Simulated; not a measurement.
# Ho2In4, PBE: a self-consistent calculation at fixed positions

Program: an electronic-structure code (development build), plane waves with its own PAW datasets. The cell is a known structure type with other elements put in, at an estimated volume. It was generated, and needn't be a real material.

## Input

Lengths are in Å, energies in eV and positions fractional. Keys for the starting density, mixing and convergence are left out.

```yaml
crystal:
  lattice:
    - [4.46600189, 0.0, 4.29885974]
    - [-2.23300094, 3.86767438, 0.0]
    - [4.46600189, 0.0, -4.29885974]
  atoms:
    - { symbol: Ho, position: [0.0, 0.0, 0.0] }
    - { symbol: Ho, position: [0.5, 0.0, 0.5] }
    - { symbol: In, position: [0.41665, 0.6667, 0.91665] }
    - { symbol: In, position: [0.91665, 0.6667, 0.41665] }
    - { symbol: In, position: [0.0833, 0.3333, 0.5833] }
    - { symbol: In, position: [0.5833, 0.3333, 0.0833] }
kpoints:
  mp_grid: { grid: [3, 5, 3], shift: [0.0, 0.5, 0.0] }
magnetization:
  spin_polarized: true
scf:
  occupations: { method: fermi_dirac }
hamiltonian:
  pseudopotentials: { kind: paw }
  xc: pbe
basis:
  ecutwfc: 420
```

## Result

- Free energy: -45031.0544 eV per cell, -7505.1757 eV per atom (its zero depends on the PAW datasets)
- Energy extrapolated to zero smearing: -45030.9102 eV per cell
- Valence electrons: 94
- k-points at the start of the run: 23 (the crystal's symmetry wasn't imposed)
- Spin: collinear
- Total spin moment of the cell: about 7.1 μB

Electrons near each atom are the smooth valence density's integral over a sphere (radii in Å: Ho 1.40, In 1.40). The spheres may overlap, only waves up to 11 Å⁻¹ are summed, and the values aren't ionic charges. The spin moments are the program's own, from other spheres that don't overlap.

| Atom | Electrons | Spin moment, μB |
|---|---|---|
| Ho 1 | 18.82 | 3.51 |
| Ho 2 | 18.82 | 3.51 |
| In 3 | 11.81 | 0.00 |
| In 4 | 11.81 | 0.00 |
| In 5 | 11.81 | 0.00 |
| In 6 | 11.81 | 0.00 |

Long-wave Fourier components of the smooth valence density, as its integral over the cell times exp(-iG·r), in electrons:

| h k l | d, Å | Re | Im |
|---|---|---|---|
| 1 0 -1 | 4.299 | -6.03 | 0.00 |
| 0 1 0 | 3.868 | 12.9 | 0.00 |
| 1 0 1 | 3.868 | 12.9 | -0.01 |
| 1 -1 1 | 3.868 | 12.9 | -0.01 |
| 1 1 -1 | 2.875 | 40.7 | 0.00 |
| 1 -1 -1 | 2.875 | 40.7 | 0.00 |
| 0 0 2 | 2.875 | 40.7 | 0.00 |
| 2 0 0 | 2.875 | 40.7 | 0.00 |
| 0 1 -2 | 2.875 | 40.7 | 0.00 |
| 2 -1 0 | 2.875 | 40.7 | 0.00 |
| 1 1 1 | 2.233 | 43.0 | 0.01 |
| 1 -2 1 | 2.233 | 43.0 | 0.01 |
| 2 -1 2 | 2.233 | 43.0 | 0.01 |
| 2 0 -2 | 2.149 | 41.2 | 0.00 |

This state isn't known to be the ground state. An open f shell has many self-consistent states, and a run often ends in a higher one.
